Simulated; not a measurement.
# Ag5Sr, PBEsol: a self-consistent calculation at fixed positions

Program: an electronic-structure code (development build), plane waves with its own PAW datasets. The cell is a crystal's, with a point defect. It was generated, and needn't be a real material.

## Input

Lengths are in Å, energies in eV and positions fractional. Keys for the starting density, mixing and convergence are left out.

```yaml
crystal:
  lattice:
    - [5.563624, -0.032179, 0.047574]
    - [-2.809679, 4.792231, -0.008049]
    - [0.039035, 0.014911, 4.532068]
  atoms:
    - { symbol: Ag, position: [0.465993, 0.943489, 0.542119] }
    - { symbol: Ag, position: [0.482302, 0.482721, 0.479316] }
    - { symbol: Sr, position: [0.984364, 0.494683, 0.484276] }
    - { symbol: Ag, position: [0.969902, 0.019619, 0.05042] }
    - { symbol: Ag, position: [0.364792, 0.698939, 0.036498] }
    - { symbol: Ag, position: [0.638539, 0.333692, 0.018649] }
kpoints:
  mp_grid: { grid: [4, 4, 4], shift: [0.0, 0.5, 0.0] }
magnetization:
  spin_polarized: false
scf:
  occupations: { method: fermi_dirac }
  lower_state_search: "off"
hamiltonian:
  pseudopotentials: { kind: paw }
  xc: pbesol
basis:
  ecutwfc: 420
```

## Result

- Free energy: -41100.9260 eV per cell, -6850.1543 eV per atom (its zero depends on the PAW datasets)
- Energy extrapolated to zero smearing: -41100.8964 eV per cell
- Valence electrons: 105
- k-points at the start of the run: 32
- Spin: not polarised

Electrons near each atom are the smooth valence density's integral over a sphere (radii in Å: Ag 1.40, Sr 1.40). The spheres may overlap, only waves up to 11 Å⁻¹ are summed, and the values aren't ionic charges.

| Atom | Electrons |
|---|---|
| Ag 1 | 18.32 |
| Ag 2 | 18.29 |
| Sr 3 | 8.39 |
| Ag 4 | 17.87 |
| Ag 5 | 18.27 |
| Ag 6 | 18.17 |

Long-wave Fourier components of the smooth valence density, as its integral over the cell times exp(-iG·r), in electrons:

| h k l | d, Å | Re | Im |
|---|---|---|---|
| 1 -1 0 | 4.832 | -5.11 | 5.53 |
| 1 0 0 | 4.783 | -29.7 | -1.27 |
| 0 1 0 | 4.776 | -5.09 | 2.97 |
| 0 0 1 | 4.532 | 8.40 | -8.91 |
| 1 -1 1 | 3.325 | 7.64 | -5.51 |
| 1 0 1 | 3.320 | 16.6 | 3.25 |
| 0 1 1 | 3.298 | 7.63 | -0.49 |
| 1 -1 -1 | 3.286 | 3.70 | 7.75 |
| 0 1 -1 | 3.276 | 8.40 | -6.73 |
| 1 0 -1 | 3.260 | 15.8 | 9.76 |
| 2 -1 0 | 2.781 | 29.1 | 6.44 |
| 1 -2 0 | 2.777 | 16.1 | 16.6 |
| 1 1 0 | 2.749 | 31.7 | -6.14 |
| 2 -2 0 | 2.416 | 19.2 | 1.27 |

This state isn't known to be the ground state.
